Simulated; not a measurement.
# Mg8Eu4, r2SCAN: a self-consistent calculation at fixed positions

Program: an electronic-structure code (development build), plane waves with its own PAW datasets. The cell is a crystal's, with a point defect. It was generated, and needn't be a real material.

## Input

Lengths are in Å, energies in eV and positions fractional. Keys for the starting density, mixing and convergence are left out.

```yaml
crystal:
  lattice:
    - [3.166592, 5.555016, -0.027054]
    - [-3.093243, 5.512668, 0.01488]
    - [-0.067765, -0.011358, 10.412144]
  atoms:
    - { symbol: Mg, position: [0.824563, 0.825304, 0.232865] }
    - { symbol: Mg, position: [0.125954, 0.697138, 0.764445] }
    - { symbol: Mg, position: [0.30318, 0.8405, 0.260775] }
    - { symbol: Mg, position: [0.144643, 0.187609, 0.740395] }
    - { symbol: Mg, position: [0.851177, 0.354104, 0.244965] }
    - { symbol: Mg, position: [0.674381, 0.165673, 0.752836] }
    - { symbol: Eu, position: [0.359822, 0.330203, 0.059052] }
    - { symbol: Mg, position: [0.647195, 0.697747, 0.57595] }
    - { symbol: Eu, position: [0.351286, 0.330575, 0.435926] }
    - { symbol: Eu, position: [0.672239, 0.659666, 0.946137] }
    - { symbol: Mg, position: [0.97626, 0.011324, 0.997782] }
    - { symbol: Eu, position: [0.02886, 0.983101, 0.505846] }
kpoints:
  mp_grid: { grid: [4, 4, 2], shift: [0.0, 0.0, 0.0] }
magnetization:
  spin_polarized: false
scf:
  occupations: { method: fermi_dirac, width: 0.0116 }
  lower_state_search: standard
hamiltonian:
  pseudopotentials: { kind: paw }
  xc: r2scan
basis:
  ecutwfc: 500
```

## Result

- Free energy: -50501.1848 eV per cell, -4208.4321 eV per atom (its zero depends on the PAW datasets)
- Energy extrapolated to zero smearing: -50501.1753 eV per cell
- Valence electrons: 148
- k-points at the start of the run: 20
- Spin: not polarised

Electrons near each atom are the smooth valence density's integral over a sphere (radii in Å: Mg 1.40, Eu 1.40). The spheres may overlap, only waves up to 11 Å⁻¹ are summed, and the values aren't ionic charges.

| Atom | Electrons |
|---|---|
| Mg 1 | 8.85 |
| Mg 2 | 8.87 |
| Mg 3 | 8.88 |
| Mg 4 | 8.85 |
| Mg 5 | 8.85 |
| Mg 6 | 8.85 |
| Eu 7 | 14.64 |
| Mg 8 | 8.68 |
| Eu 9 | 14.64 |
| Eu 10 | 14.64 |
| Mg 11 | 8.87 |
| Eu 12 | 14.78 |

Long-wave Fourier components of the smooth valence density, as its integral over the cell times exp(-iG·r), in electrons:

| h k l | d, Å | Re | Im |
|---|---|---|---|
| 0 0 1 | 10.411 | 1.52 | -1.61 |
| 1 1 0 | 5.534 | 7.01 | 5.22 |
| 1 0 0 | 5.479 | 7.38 | -2.53 |
| 0 1 0 | 5.417 | 7.22 | -2.50 |
| 0 0 2 | 5.206 | 5.70 | 0.87 |
| 1 1 -1 | 4.890 | -6.93 | -1.93 |
| 1 1 1 | 4.882 | -5.36 | 1.41 |
| 1 0 -1 | 4.874 | -2.28 | 6.95 |
| 0 1 1 | 4.826 | -10.2 | 5.65 |
| 1 0 1 | 4.824 | -8.59 | 13.9 |
| 0 1 -1 | 4.785 | -8.30 | -1.05 |
| 1 0 -2 | 3.798 | -12.4 | -2.18 |
| 1 1 -2 | 3.796 | -0.35 | 2.33 |
| 1 1 2 | 3.788 | -0.50 | 5.55 |

This state isn't known to be the ground state.
